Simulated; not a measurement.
# IrCo, a composed functional: a self-consistent calculation at fixed positions

Program: an electronic-structure code (development build), plane waves with its own PAW datasets. The cell is a known structure type with other elements put in, then strained and with its atoms displaced. It was generated, and needn't be a real material.

## Input

Lengths are in Å, energies in eV and positions fractional. Keys for the starting density, mixing and convergence are left out.

```yaml
crystal:
  lattice:
    - [2.938858, 0.026528, 0.027306]
    - [0.026528, 3.047599, 0.011075]
    - [0.027306, 0.011075, 2.985392]
  atoms:
    - { symbol: Ir, position: [0.482926, 0.438804, 0.500871] }
    - { symbol: Co, position: [0.945895, 0.005392, 0.960771] }
kpoints:
  mp_grid: { grid: [4, 4, 4], shift: [0, 0, 0] }
magnetization:
  spin_polarized: false
scf:
  occupations: { method: fermi_dirac }
hamiltonian:
  pseudopotentials: { kind: paw }
  xc: { exchange: pbesol, correlation: pbesol, exx: { coeff: 0.179 } }
basis:
  ecutwfc: 420
```

## Result

The hybrid ran on the mesh above. Its free energy and density were then corrected to a 6×6×6 mesh, by adding the change that a PBEsol run showed between the two meshes.

- Free energy: -16922.0417 eV per cell, -8461.0208 eV per atom (its zero depends on the PAW datasets)
- Valence electrons: 34
- k-points at the start of the run: 36
- Spin: not polarised

Electrons near each atom are the smooth valence density's integral over a sphere (radii in Å: Ir 1.40, Co 1.39). The spheres may overlap, only waves up to 11 Å⁻¹ are summed, and the values aren't ionic charges.

| Atom | Electrons |
|---|---|
| Ir 1 | 16.01 |
| Co 2 | 17.09 |

Long-wave Fourier components of the smooth valence density, as its integral over the cell times exp(-iG·r), in electrons:

| h k l | d, Å | Re | Im |
|---|---|---|---|
| 0 1 0 | 3.047 | 3.41 | -4.24 |
| 0 0 1 | 2.985 | 2.36 | 3.15 |
| 1 0 0 | 2.938 | 2.13 | 3.15 |
| 0 1 1 | 2.140 | 15.8 | 4.47 |
| 1 1 0 | 2.134 | 15.2 | 6.02 |
| 0 1 -1 | 2.125 | 15.4 | -0.41 |
| 1 0 1 | 2.113 | 14.5 | 6.18 |
| 1 -1 0 | 2.097 | 15.1 | 1.97 |
| 1 0 -1 | 2.075 | 15.8 | 1.60 |
| 1 1 1 | 1.751 | 3.36 | 2.41 |
| 1 -1 1 | 1.722 | 2.76 | 5.96 |
| 1 1 -1 | 1.721 | 4.62 | -1.48 |
| 1 -1 -1 | 1.709 | 4.22 | 2.14 |
| 0 2 0 | 1.524 | 9.38 | 1.59 |

This state isn't known to be the ground state.
